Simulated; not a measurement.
# TmTe, PBE: a self-consistent calculation at fixed positions

Program: an electronic-structure code (development build), plane waves with its own PAW datasets. The cell is a known structure type with other elements put in, then strained and with its atoms displaced. It was generated, and needn't be a real material.

## Input

Lengths are in Å, energies in eV and positions fractional. Keys for the starting density, mixing and convergence are left out.

```yaml
crystal:
  lattice:
    - [4.109736, 0.146238, -0.009469]
    - [0.146238, 4.119837, -0.153814]
    - [-0.009469, -0.153814, 4.122472]
  atoms:
    - { symbol: Tm, position: [0.501402, 0.493614, 0.48094] }
    - { symbol: Te, position: [0.982192, 0.020973, 0.012825] }
kpoints:
  mp_grid: { grid: [5, 5, 5], shift: [0.5, 0.0, 0.0] }
magnetization:
  spin_polarized: false
scf:
  occupations: { method: fermi_dirac }
  lower_state_search: "off"
hamiltonian:
  pseudopotentials: { kind: paw }
  xc: pbe
basis:
  ecutwfc: 420
```

## Result

- Free energy: -19893.7405 eV per cell, -9946.8703 eV per atom (its zero depends on the PAW datasets)
- Energy extrapolated to zero smearing: -19893.5508 eV per cell
- Valence electrons: 39
- k-points at the start of the run: 63
- Spin: not polarised

Electrons near each atom are the smooth valence density's integral over a sphere (radii in Å: Tm 1.40, Te 1.40). The spheres may overlap, only waves up to 11 Å⁻¹ are summed, and the values aren't ionic charges.

| Atom | Electrons |
|---|---|
| Tm 1 | 20.74 |
| Te 2 | 14.12 |

Long-wave Fourier components of the smooth valence density, as the integral over the cell of the density times exp(-iG·r), in electrons:

| h k l | d, Å | Re | Im |
|---|---|---|---|
| 0 0 1 | 4.114 | -6.28 | -3.16 |
| 0 1 0 | 4.104 | -6.47 | -2.31 |
| 1 0 0 | 4.102 | -6.46 | 1.50 |
| 0 1 -1 | 3.020 | 25.3 | -1.75 |
| 1 1 0 | 3.010 | 25.3 | 0.31 |
| 1 0 -1 | 2.906 | 24.4 | -0.25 |
| 1 0 1 | 2.904 | 24.6 | 2.01 |
| 1 -1 0 | 2.804 | 23.7 | 1.38 |
| 0 1 1 | 2.803 | 23.6 | 0.57 |
| 1 1 -1 | 2.495 | -6.38 | 1.72 |
| 1 -1 1 | 2.373 | -6.41 | 0.22 |
| 1 1 1 | 2.368 | -6.23 | -2.78 |
| 1 -1 -1 | 2.264 | -6.46 | 4.39 |
| 0 0 2 | 2.057 | 17.8 | 1.88 |

This state isn't known to be the ground state. Spin polarisation was switched off, and a magnetic state may lie much lower.
